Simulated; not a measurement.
# Sc5Pd4Si6, r2SCAN: a self-consistent calculation at fixed positions

Program: an electronic-structure code (development build), plane waves with its own PAW datasets. The cell is strained, with displaced atoms. It was generated, and needn't be a real material.

## Input

Lengths are in Å, energies in eV and positions fractional. Keys for the starting density, mixing and convergence are left out.

```yaml
crystal:
  lattice:
    - [-1.980644, 4.789421, 6.672622]
    - [4.016435, 0.009988, 0.009486]
    - [2.004403, 4.766501, -6.648965]
  atoms:
    - { symbol: Sc, position: [0.99866, 0.984561, 0.012473] }
    - { symbol: Sc, position: [0.280366, 0.279791, 0.725605] }
    - { symbol: Sc, position: [0.73363, 0.703039, 0.275856] }
    - { symbol: Sc, position: [0.659339, 0.48435, 0.674699] }
    - { symbol: Sc, position: [0.317946, 0.51476, 0.325919] }
    - { symbol: Pd, position: [0.431342, 0.181919, 0.087843] }
    - { symbol: Pd, position: [0.89461, 0.175231, 0.570488] }
    - { symbol: Pd, position: [0.554903, 0.803558, 0.912049] }
    - { symbol: Pd, position: [0.106012, 0.818066, 0.433437] }
    - { symbol: Si, position: [0.726198, 0.350563, 0.025687] }
    - { symbol: Si, position: [0.976731, 0.342104, 0.275193] }
    - { symbol: Si, position: [0.265538, 0.618197, 0.974581] }
    - { symbol: Si, position: [0.020676, 0.671186, 0.716057] }
    - { symbol: Si, position: [0.411461, 0.913488, 0.589152] }
    - { symbol: Si, position: [0.582686, 0.082079, 0.407813] }
kpoints:
  mp_grid: { grid: [3, 5, 3], shift: [0.0, 0.0, 0.0] }
magnetization:
  spin_polarized: false
scf:
  occupations: { method: fermi_dirac }
  lower_state_search: "off"
hamiltonian:
  pseudopotentials: { kind: paw }
  xc: r2scan
basis:
  ecutwfc: 500
```

## Result

- Free energy: -42494.8298 eV per cell, -2832.9887 eV per atom (its zero depends on the PAW datasets)
- Energy extrapolated to zero smearing: -42494.7508 eV per cell
- Valence electrons: 151
- k-points at the start of the run: 23
- Spin: not polarised

Electrons near each atom are the smooth valence density's integral over a sphere (radii in Å: Sc 1.40, Pd 1.40, Si 1.40). The spheres may overlap, only waves up to 11 Å⁻¹ are summed, and the values aren't ionic charges.

| Atom | Electrons |
|---|---|
| Sc 1 | 9.30 |
| Sc 2 | 9.61 |
| Sc 3 | 9.59 |
| Sc 4 | 9.52 |
| Sc 5 | 9.55 |
| Pd 6 | 17.57 |
| Pd 7 | 17.55 |
| Pd 8 | 17.57 |
| Pd 9 | 17.59 |
| Si 10 | 3.62 |
| Si 11 | 3.64 |
| Si 12 | 3.64 |
| Si 13 | 3.60 |
| Si 14 | 3.77 |
| Si 15 | 3.67 |

Long-wave Fourier components of the smooth valence density, as its integral over the cell times exp(-iG·r), in electrons:

| h k l | d, Å | Re | Im |
|---|---|---|---|
| 1 0 0 | 7.785 | -7.05 | -1.94 |
| 0 0 1 | 7.748 | -4.54 | -0.45 |
| 1 0 -1 | 6.665 | -24.9 | 1.99 |
| 1 0 1 | 4.778 | -38.0 | -2.84 |
| 2 0 -1 | 4.037 | 13.6 | -0.50 |
| 1 0 -2 | 4.022 | 2.09 | 0.59 |
| 2 0 0 | 3.892 | 12.8 | 1.86 |
| 0 0 2 | 3.874 | 16.1 | -1.66 |
| 0 1 0 | 3.851 | 9.63 | 1.08 |
| 1 -1 -1 | 3.841 | 21.2 | -1.22 |
| 0 1 1 | 3.709 | 16.1 | 0.38 |
| 1 -1 0 | 3.696 | 14.1 | -1.51 |
| 2 0 -2 | 3.333 | 2.62 | 1.29 |
| 1 1 0 | 3.250 | 6.53 | 0.28 |

This state isn't known to be the ground state.
